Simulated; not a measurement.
# Br6Ti2Cs2, r2SCAN: a self-consistent calculation at fixed positions

Program: an electronic-structure code (development build), plane waves with its own PAW datasets. The cell is a crystal's, with a point defect. It was generated, and needn't be a real material.

## Input

Lengths are in Å, energies in eV and positions fractional. Keys for the starting density, mixing and convergence are left out.

```yaml
crystal:
  lattice:
    - [3.770691, 6.614334, -0.094633]
    - [-3.894222, 6.685654, 0.033021]
    - [-0.105994, -0.029536, 6.269429]
  atoms:
    - { symbol: Br, position: [0.162833, 0.155258, 0.25222] }
    - { symbol: Br, position: [0.844476, 0.313717, 0.746687] }
    - { symbol: Br, position: [0.663243, 0.170311, 0.249445] }
    - { symbol: Ti, position: [0.828527, 0.819006, 0.745011] }
    - { symbol: Br, position: [0.143619, 0.672509, 0.238368] }
    - { symbol: Br, position: [0.316201, 0.880108, 0.752727] }
    - { symbol: Ti, position: [0.018052, 0.991166, 0.982069] }
    - { symbol: Br, position: [0.018484, 0.972139, 0.489836] }
    - { symbol: Cs, position: [0.339663, 0.351622, 0.719912] }
    - { symbol: Cs, position: [0.672354, 0.658772, 0.272941] }
kpoints:
  mp_grid: { grid: [3, 3, 3], shift: [0.0, 0.5, 0.5] }
magnetization:
  spin_polarized: false
scf:
  occupations: { method: fermi_dirac }
  lower_state_search: "off"
hamiltonian:
  pseudopotentials: { kind: paw }
  xc: r2scan
basis:
  ecutwfc: 500
```

## Result

- Free energy: -33142.4273 eV per cell, -3314.2427 eV per atom (its zero depends on the PAW datasets)
- Energy extrapolated to zero smearing: -33142.2838 eV per cell
- Valence electrons: 84
- k-points at the start of the run: 14
- Spin: not polarised

Electrons near each atom are the smooth valence density's integral over a sphere (radii in Å: Br 1.40, Ti 1.40, Cs 1.40). The spheres may overlap, only waves up to 11 Å⁻¹ are summed, and the values aren't ionic charges.

| Atom | Electrons |
|---|---|
| Br 1 | 6.17 |
| Br 2 | 6.14 |
| Br 3 | 6.11 |
| Ti 4 | 10.49 |
| Br 5 | 6.16 |
| Br 6 | 6.20 |
| Ti 7 | 10.68 |
| Br 8 | 6.30 |
| Cs 9 | 6.68 |
| Cs 10 | 6.68 |

Long-wave Fourier components of the smooth valence density, as the integral over the cell of the density times exp(-iG·r), in electrons:

| h k l | d, Å | Re | Im |
|---|---|---|---|
| 0 1 0 | 6.693 | 18.2 | 4.91 |
| 1 1 0 | 6.649 | 12.3 | 3.25 |
| 1 0 0 | 6.585 | 18.8 | 2.47 |
| 0 0 1 | 6.267 | 2.54 | 5.23 |
| 0 1 1 | 4.631 | 2.65 | 3.33 |
| 1 0 -1 | 4.618 | 7.60 | -3.68 |
| 1 1 -1 | 4.583 | 9.51 | 1.23 |
| 1 1 1 | 4.538 | 1.47 | -2.86 |
| 0 1 -1 | 4.519 | 8.04 | -3.19 |
| 1 0 1 | 4.465 | 2.75 | 1.72 |
| 1 2 0 | 3.868 | 8.25 | -5.13 |
| 1 -1 0 | 3.830 | 17.6 | -5.12 |
| 2 1 0 | 3.806 | 8.33 | -2.79 |
| 0 2 0 | 3.346 | -3.95 | 5.37 |

This state isn't known to be the ground state.
